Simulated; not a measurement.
# YbFe2Si2, PBE +U: a self-consistent calculation at fixed positions

Program: an electronic-structure code (development build), plane waves with its own PAW datasets. The cell is a known structure type with other elements put in, at an estimated volume. It was generated, and needn't be a real material.

## Input

Lengths are in Å, energies in eV and positions fractional. Keys for the starting density, mixing and convergence are left out.

```yaml
crystal:
  lattice:
    - [0.0, 4.05672048, 0.0]
    - [4.05672048, 0.0, 0.0]
    - [2.02835973, 2.02835973, -4.61548912]
  atoms:
    - { symbol: Yb, position: [0.0, 0.0, 0.0], spin: 1.0 }
    - { symbol: Fe, position: [0.75, 0.25, 0.5], spin: 4.0 }
    - { symbol: Fe, position: [0.25, 0.75, 0.5], spin: 4.0 }
    - { symbol: Si, position: [0.354, 0.354, 0.292] }
    - { symbol: Si, position: [0.646, 0.646, 0.708] }
kpoints:
  mp_grid: { grid: [5, 5, 4], shift: [0.0, 0.0, 0.5] }
magnetization:
  spin_polarized: true
scf:
  occupations: { method: fermi_dirac }
hamiltonian:
  pseudopotentials: { kind: paw }
  xc: pbe
  hubbard:
    projectors: all-electron-ortho-atomic
    sites:
      - { species: Fe, l: d, u_eff: 4.42 }
      - { species: Yb, l: f, u_eff: 3.69 }
basis:
  ecutwfc: 420
```

## Result

- Free energy: -24022.7933 eV per cell, -4804.5587 eV per atom (its zero depends on the PAW datasets)
- Energy extrapolated to zero smearing: -24022.7506 eV per cell
- Valence electrons: 64
- k-points at the start of the run: 50 (the crystal's symmetry wasn't imposed)
- Spin: collinear
- Total spin moment of the cell: about 0.0 μB

Electrons near each atom are the smooth valence density's integral over a sphere (radii in Å: Yb 1.40, Fe 1.40, Si 1.40). The spheres may overlap, only waves up to 11 Å⁻¹ are summed, and the values aren't ionic charges. The spin moments are the program's own, from other spheres that don't overlap.

| Atom | Electrons | Spin moment, μB |
|---|---|---|
| Yb 1 | 22.16 | 0.00 |
| Fe 2 | 16.19 | 2.29 |
| Fe 3 | 16.19 | -2.29 |
| Si 4 | 3.94 | -0.02 |
| Si 5 | 3.94 | 0.02 |

Long-wave Fourier components of the smooth valence density, as its integral over the cell times exp(-iG·r), in electrons:

| h k l | d, Å | Re | Im |
|---|---|---|---|
| 0 0 1 | 4.615 | -8.72 | 0.00 |
| 0 1 0 | 3.714 | 16.2 | 0.00 |
| 1 0 0 | 3.714 | 16.3 | 0.00 |
| 0 1 1 | 3.714 | 16.2 | 0.00 |
| 1 0 1 | 3.714 | 16.3 | 0.00 |
| 1 -1 0 | 2.869 | -4.34 | 0.00 |
| 1 1 1 | 2.869 | -4.34 | 0.00 |
| 0 1 -1 | 2.452 | 15.3 | 0.00 |
| 1 0 -1 | 2.452 | 15.3 | 0.00 |
| 0 1 2 | 2.452 | 15.4 | 0.00 |
| 1 0 2 | 2.452 | 15.3 | 0.00 |
| 1 1 0 | 2.436 | 33.9 | 0.00 |
| 1 -1 1 | 2.436 | 33.9 | 0.00 |
| 1 -1 -1 | 2.436 | 33.9 | 0.00 |

This state isn't known to be the ground state.
